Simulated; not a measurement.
# B2YCo3, PBE: a self-consistent calculation at fixed positions

Program: an electronic-structure code (development build), plane waves with its own PAW datasets. The cell is a known structure type with other elements put in, at an estimated volume. It was generated, and needn't be a real material.

## Input

Lengths are in Å, energies in eV and positions fractional. Keys for the starting density, mixing and convergence are left out.

```yaml
crystal:
  lattice:
    - [2.601861, 4.501527, 0.0]
    - [2.601861, -4.501527, 0.0]
    - [0.019686, 0.0, -2.968699]
  atoms:
    - { symbol: B, position: [0.332, 0.668, 0.0] }
    - { symbol: B, position: [0.668, 0.332, 0.0] }
    - { symbol: "Y", position: [0.0, 0.0, 0.0] }
    - { symbol: Co, position: [0.5, 0.0, 0.5] }
    - { symbol: Co, position: [0.0, 0.5, 0.5] }
    - { symbol: Co, position: [0.5, 0.5, 0.5] }
kpoints:
  mp_grid: { grid: [4, 4, 6], shift: [0.5, 0.5, 0.0] }
magnetization:
  spin_polarized: false
scf:
  occupations: { method: fermi_dirac, width: 0.1419 }
  lower_state_search: "off"
hamiltonian:
  pseudopotentials: { kind: paw }
  xc: pbe
basis:
  ecutwfc: 420
```

## Result

- Free energy: -19541.8235 eV per cell, -3256.9706 eV per atom (its zero depends on the PAW datasets)
- Energy extrapolated to zero smearing: -19541.7019 eV per cell
- Valence electrons: 68
- k-points at the start of the run: 32
- Spin: not polarised

Electrons near each atom are the smooth valence density's integral over a sphere (radii in Å: B 1.15, Y 1.40, Co 1.39). The spheres may overlap, only waves up to 11 Å⁻¹ are summed, and the values aren't ionic charges.

| Atom | Electrons |
|---|---|
| B 1 | 2.89 |
| B 2 | 2.89 |
| Y 3 | 9.00 |
| Co 4 | 17.21 |
| Co 5 | 17.21 |
| Co 6 | 17.18 |

Long-wave Fourier components of the smooth valence density, as its integral over the cell times exp(-iG·r), in electrons:

| h k l | d, Å | Re | Im |
|---|---|---|---|
| 0 1 0 | 4.505 | -9.23 | 0.00 |
| 1 0 0 | 4.505 | -9.23 | 0.00 |
| 1 -1 0 | 4.502 | -9.32 | 0.00 |
| 0 0 1 | 2.969 | -29.7 | 0.00 |
| 1 1 0 | 2.602 | -5.27 | 0.00 |
| 1 -2 0 | 2.600 | -5.28 | 0.00 |
| 2 -1 0 | 2.600 | -5.28 | 0.00 |
| 0 1 1 | 2.486 | 14.5 | 0.00 |
| 1 0 1 | 2.486 | 14.5 | 0.00 |
| 1 -1 1 | 2.478 | 14.4 | 0.00 |
| 1 -1 -1 | 2.478 | 14.4 | 0.00 |
| 0 1 -1 | 2.472 | 14.4 | 0.00 |
| 1 0 -1 | 2.472 | 14.4 | 0.00 |
| 0 2 0 | 2.253 | 34.2 | 0.00 |

This state isn't known to be the ground state.
